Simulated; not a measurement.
# KO8AuS2, r2SCAN: a self-consistent calculation at fixed positions

Program: an electronic-structure code (development build), plane waves with its own PAW datasets. The cell is a known structure type with other elements put in, at an estimated volume, with no exact symmetry. It was generated, and needn't be a real material.

## Input

Lengths are in Å, energies in eV and positions fractional. Keys for the starting density, mixing and convergence are left out.

```yaml
crystal:
  lattice:
    - [0.03469274, 5.11516276, 0.07941337]
    - [5.05837911, -2.52178126, -0.11109259]
    - [3.1865626, -0.07871183, -6.436694]
  atoms:
    - { symbol: K, position: [0.513026, 0.992457, 0.500891] }
    - { symbol: O, position: [0.675226, 0.359511, 0.073688] }
    - { symbol: O, position: [0.327796, 0.641742, 0.924398] }
    - { symbol: Au, position: [0.002381, 0.994628, 0.01308] }
    - { symbol: O, position: [0.368323, 0.237803, 0.785059] }
    - { symbol: O, position: [0.133608, 0.758352, 0.202862] }
    - { symbol: O, position: [0.625412, 0.757799, 0.213254] }
    - { symbol: O, position: [0.851342, 0.230757, 0.799102] }
    - { symbol: S, position: [0.702371, 0.427358, 0.835138] }
    - { symbol: S, position: [0.299398, 0.60351, 0.159309] }
    - { symbol: O, position: [0.865919, 0.718539, 0.672063] }
    - { symbol: O, position: [0.169221, 0.291589, 0.33624] }
kpoints:
  mp_grid: { grid: [4, 4, 3], shift: [0.5, 0.5, 0.5] }
magnetization:
  spin_polarized: false
scf:
  occupations: { method: fermi_dirac, width: 0.0633 }
  lower_state_search: "off"
hamiltonian:
  pseudopotentials: { kind: paw }
  xc: r2scan
basis:
  ecutwfc: 500
```

## Result

- Free energy: -21058.5237 eV per cell, -1754.8770 eV per atom (its zero depends on the PAW datasets)
- Energy extrapolated to zero smearing: -21058.5237 eV per cell
- Valence electrons: 88
- k-points at the start of the run: 24
- Spin: not polarised

Electrons near each atom are the smooth valence density's integral over a sphere (radii in Å: K 1.40, O 0.95, Au 1.40, S 1.32). The spheres may overlap, only waves up to 11 Å⁻¹ are summed, and the values aren't ionic charges.

| Atom | Electrons |
|---|---|
| K 1 | 7.80 |
| O 2 | 5.75 |
| O 3 | 5.72 |
| Au 4 | 18.46 |
| O 5 | 5.71 |
| O 6 | 5.97 |
| O 7 | 5.82 |
| O 8 | 5.76 |
| S 9 | 8.33 |
| S 10 | 8.30 |
| O 11 | 5.97 |
| O 12 | 5.83 |

Long-wave Fourier components of the smooth valence density, as its integral over the cell times exp(-iG·r), in electrons:

| h k l | d, Å | Re | Im |
|---|---|---|---|
| 0 0 1 | 6.389 | 24.3 | -1.02 |
| 0 1 1 | 4.886 | 11.7 | -0.05 |
| 0 1 0 | 4.516 | 7.65 | 1.45 |
| 1 0 0 | 4.501 | 6.60 | -0.13 |
| 1 -1 0 | 4.400 | 8.77 | -0.53 |
| 1 -1 -1 | 4.138 | 3.43 | -0.12 |
| 1 0 1 | 4.083 | 3.59 | -0.65 |
| 0 1 2 | 3.456 | 30.7 | -2.37 |
| 1 0 -1 | 3.376 | 18.5 | 0.48 |
| 1 -1 1 | 3.263 | 16.8 | -2.36 |
| 0 0 2 | 3.194 | 0.03 | -1.78 |
| 0 1 -1 | 3.083 | -7.61 | 1.12 |
| 1 -1 -2 | 2.960 | 10.8 | 1.85 |
| 1 0 2 | 2.892 | 10.3 | -2.24 |

This state isn't known to be the ground state.
